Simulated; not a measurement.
# Mg4Li4N4, a composed functional: a self-consistent calculation at fixed positions

Program: an electronic-structure code (development build), plane waves with its own PAW datasets. The cell matches entry 1526992 of the Crystallography Open Database, at 0.972 times its volume per atom.

## Input

Lengths are in Å, energies in eV and positions fractional. Keys for the starting density, mixing and convergence are left out.

```yaml
crystal:
  lattice:
    - [7.092195, 0.0, 0.0]
    - [0.0, 3.474379, 0.0]
    - [0.0, 0.0, 4.967727]
  atoms:
    - { symbol: Mg, position: [0.1442, 0.25, 0.0203] }
    - { symbol: Mg, position: [0.3558, 0.75, 0.5203] }
    - { symbol: Mg, position: [0.6442, 0.25, 0.4797] }
    - { symbol: Mg, position: [0.8558, 0.75, 0.9797] }
    - { symbol: Li, position: [0.0948, 0.25, 0.5281] }
    - { symbol: Li, position: [0.4052, 0.75, 0.0281] }
    - { symbol: Li, position: [0.5948, 0.25, 0.9719] }
    - { symbol: Li, position: [0.9052, 0.75, 0.4719] }
    - { symbol: "N", position: [0.3792, 0.25, 0.269] }
    - { symbol: "N", position: [0.1208, 0.75, 0.769] }
    - { symbol: "N", position: [0.8792, 0.25, 0.231] }
    - { symbol: "N", position: [0.6208, 0.75, 0.731] }
kpoints:
  mp_grid: { grid: [3, 5, 4], shift: [0.5, 0.0, 0.0] }
magnetization:
  spin_polarized: false
scf:
  occupations: { method: fermi_dirac, width: 0.0317 }
  lower_state_search: "off"
hamiltonian:
  pseudopotentials: { kind: paw }
  xc: { exchange: pbe, correlation: vwn5 }
basis:
  ecutwfc: 420
```

## Result

- Free energy: -10145.1886 eV per cell, -845.4324 eV per atom (its zero depends on the PAW datasets)
- Energy extrapolated to zero smearing: -10145.1886 eV per cell
- Valence electrons: 72
- k-points at the start of the run: 18
- Spin: not polarised

Electrons near each atom are the smooth valence density's integral over a sphere (radii in Å: Mg 1.40, Li 1.40, N 1.02). The spheres may overlap, only waves up to 11 Å⁻¹ are summed, and the values aren't ionic charges.

| Atom | Electrons |
|---|---|
| Mg 1 | 9.61 |
| Mg 2 | 9.61 |
| Mg 3 | 9.61 |
| Mg 4 | 9.61 |
| Li 5 | 3.41 |
| Li 6 | 3.41 |
| Li 7 | 3.41 |
| Li 8 | 3.41 |
| N 9 | 4.94 |
| N 10 | 4.94 |
| N 11 | 4.94 |
| N 12 | 4.94 |

Long-wave Fourier components of the smooth valence density, as its integral over the cell times exp(-iG·r), in electrons:

| h k l | d, Å | Re | Im |
|---|---|---|---|
| 1 0 1 | 4.069 | 13.9 | 0.00 |
| 1 0 -1 | 4.069 | 13.9 | 0.00 |
| 2 0 0 | 3.546 | -3.34 | 0.00 |
| 2 0 1 | 2.886 | 11.8 | 0.00 |
| 2 0 -1 | 2.886 | -11.8 | 0.00 |
| 0 1 1 | 2.847 | -16.1 | 0.00 |
| 0 1 -1 | 2.847 | 16.1 | 0.00 |
| 1 1 1 | 2.642 | -16.1 | 0.00 |
| 1 1 -1 | 2.642 | -16.1 | 0.00 |
| 1 -1 1 | 2.642 | 16.1 | 0.00 |
| 1 -1 -1 | 2.642 | 16.1 | 0.00 |
| 0 0 2 | 2.484 | 20.3 | 0.00 |
| 2 1 0 | 2.482 | -20.0 | 0.00 |
| 2 -1 0 | 2.482 | 20.0 | 0.00 |

This state isn't known to be the ground state.
